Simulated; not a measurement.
# HfGeSe4Li2, a composed functional: a self-consistent calculation at fixed positions

Program: an electronic-structure code (development build), plane waves with its own PAW datasets. The cell is a known structure type with other elements put in, at an estimated volume, with no exact symmetry. It was generated, and needn't be a real material.

## Input

Lengths are in Å, energies in eV and positions fractional. Keys for the starting density, mixing and convergence are left out.

```yaml
crystal:
  lattice:
    - [-3.29448787, 3.28350548, 3.8770853]
    - [3.24926655, -3.269734, 3.82691736]
    - [3.31437912, 3.28962427, -3.86537352]
  atoms:
    - { symbol: Hf, position: [0.985523, 0.956491, 0.97873] }
    - { symbol: Ge, position: [0.495258, 0.431921, 0.989426] }
    - { symbol: Se, position: [0.413846, 0.487412, 0.610508] }
    - { symbol: Se, position: [0.506028, 0.087766, 0.026759] }
    - { symbol: Se, position: [0.886659, 0.899779, 0.406379] }
    - { symbol: Se, position: [0.150348, 0.560879, 0.007032] }
    - { symbol: Li, position: [0.735059, 0.24957, 0.500743] }
    - { symbol: Li, position: [0.27095, 0.739046, 0.476647] }
kpoints:
  mp_grid: { grid: [4, 4, 4], shift: [0.0, 0.5, 0.5] }
magnetization:
  spin_polarized: false
scf:
  occupations: { method: fermi_dirac, width: 0.0768 }
  lower_state_search: "off"
hamiltonian:
  pseudopotentials: { kind: paw }
  xc:
    exchange: { pbe: { weight: 1.0, kappa: 1.018, mu: 0.1576 } }
    correlation: { pbe: { weight: 1.0, beta: 0.0607 } }
basis:
  ecutwfc: 420
```

## Result

- Free energy: -42076.3691 eV per cell, -5259.5461 eV per atom (its zero depends on the PAW datasets)
- Energy extrapolated to zero smearing: -42076.3196 eV per cell
- Valence electrons: 110
- k-points at the start of the run: 32
- Spin: not polarised

Electrons near each atom are the smooth valence density's integral over a sphere (radii in Å: Hf 1.40, Ge 1.40, Se 1.40, Li 1.40). The spheres may overlap, only waves up to 11 Å⁻¹ are summed, and the values aren't ionic charges.

| Atom | Electrons |
|---|---|
| Hf 1 | 23.62 |
| Ge 2 | 13.31 |
| Se 3 | 15.15 |
| Se 4 | 15.27 |
| Se 5 | 15.04 |
| Se 6 | 15.15 |
| Li 7 | 3.04 |
| Li 8 | 3.26 |

Long-wave Fourier components of the smooth valence density, as its integral over the cell times exp(-iG·r), in electrons:

| h k l | d, Å | Re | Im |
|---|---|---|---|
| 1 0 -1 | 5.025 | -3.33 | -1.88 |
| 1 0 0 | 5.009 | 2.37 | -7.10 |
| 0 1 -1 | 4.991 | 6.18 | 7.33 |
| 0 1 0 | 4.967 | 6.36 | 5.97 |
| 0 0 1 | 4.659 | 33.3 | 1.54 |
| 1 -1 0 | 4.630 | 29.4 | -0.50 |
| 1 1 -1 | 3.852 | -2.22 | 5.31 |
| 1 -1 1 | 3.287 | -8.96 | -6.00 |
| 1 -1 -1 | 3.282 | -3.52 | -17.3 |
| 2 0 -1 | 2.977 | 33.1 | -27.8 |
| 1 1 -2 | 2.977 | 21.8 | 28.9 |
| 1 1 0 | 2.960 | 28.0 | 43.7 |
| 0 2 -1 | 2.946 | 25.0 | -17.0 |
| 1 0 -2 | 2.758 | 15.8 | -26.8 |

This state isn't known to be the ground state.
